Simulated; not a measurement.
# CH4, r2SCAN: a self-consistent calculation at fixed positions

Program: an electronic-structure code (development build), plane waves with its own PAW datasets. The system is an isolated atom, molecule or cluster in a periodic box.

## Input

Lengths are in Å, energies in eV and positions fractional. Keys for the starting density, mixing and convergence are left out.

```yaml
crystal:
  lattice:
    - [11.990296, 0.0, 0.0]
    - [0.0, 12.139811, 0.0]
    - [0.0, 0.0, 12.118458]
  atoms:
    - { symbol: C, position: [0.497244395, 0.511091183, 0.489636207] }
    - { symbol: H, position: [0.563266208, 0.568645092, 0.512635877] }
    - { symbol: H, position: [0.436733792, 0.541274177, 0.432114981] }
    - { symbol: H, position: [0.539216573, 0.431354908, 0.475595381] }
    - { symbol: H, position: [0.450530482, 0.492438301, 0.567885019] }
kpoints:
  mp_grid: { grid: [1, 1, 1], shift: [0.0, 0.0, 0.0] }
magnetization:
  spin_polarized: false
scf:
  occupations: { method: fermi_dirac }
  lower_state_search: "off"
hamiltonian:
  pseudopotentials: { kind: paw }
  xc: r2scan
basis:
  ecutwfc: 500
```

## Result

- Free energy: -316.5376 eV per cell, -63.3075 eV per atom (its zero depends on the PAW datasets)
- Energy extrapolated to zero smearing: -316.5376 eV per cell
- Valence electrons: 8
- k-points at the start of the run: 1
- Spin: not polarised

Electrons near each atom are the smooth valence density's integral over a sphere (radii in Å: C 1.06, H 0.66). The spheres may overlap, only waves up to 11 Å⁻¹ are summed, and the values aren't ionic charges.

| Atom | Electrons |
|---|---|
| C 1 | 4.57 |
| H 2 | 0.87 |
| H 3 | 0.89 |
| H 4 | 0.86 |
| H 5 | 0.84 |

Long-wave Fourier components of the smooth valence density, as its integral over the cell times exp(-iG·r), in electrons:

| h k l | d, Å | Re | Im |
|---|---|---|---|
| 0 1 0 | 12.140 | -7.55 | 0.47 |
| 0 0 1 | 12.118 | -7.57 | -0.33 |
| 1 0 0 | 11.990 | -7.55 | -0.13 |
| 0 1 1 | 8.577 | 7.18 | -0.14 |
| 0 1 -1 | 8.577 | 7.11 | -0.75 |
| 1 1 0 | 8.531 | 7.15 | -0.27 |
| 1 -1 0 | 8.531 | 7.11 | 0.59 |
| 1 0 1 | 8.523 | 7.13 | 0.39 |
| 1 0 -1 | 8.523 | 7.16 | -0.23 |
| 1 1 1 | 6.976 | -6.78 | -0.05 |
| 1 1 -1 | 6.976 | -6.74 | 0.64 |
| 1 -1 1 | 6.976 | -6.69 | -0.74 |
| 1 -1 -1 | 6.976 | -6.78 | -0.29 |
| 0 2 0 | 6.070 | 6.35 | -0.84 |

This state isn't known to be the ground state.
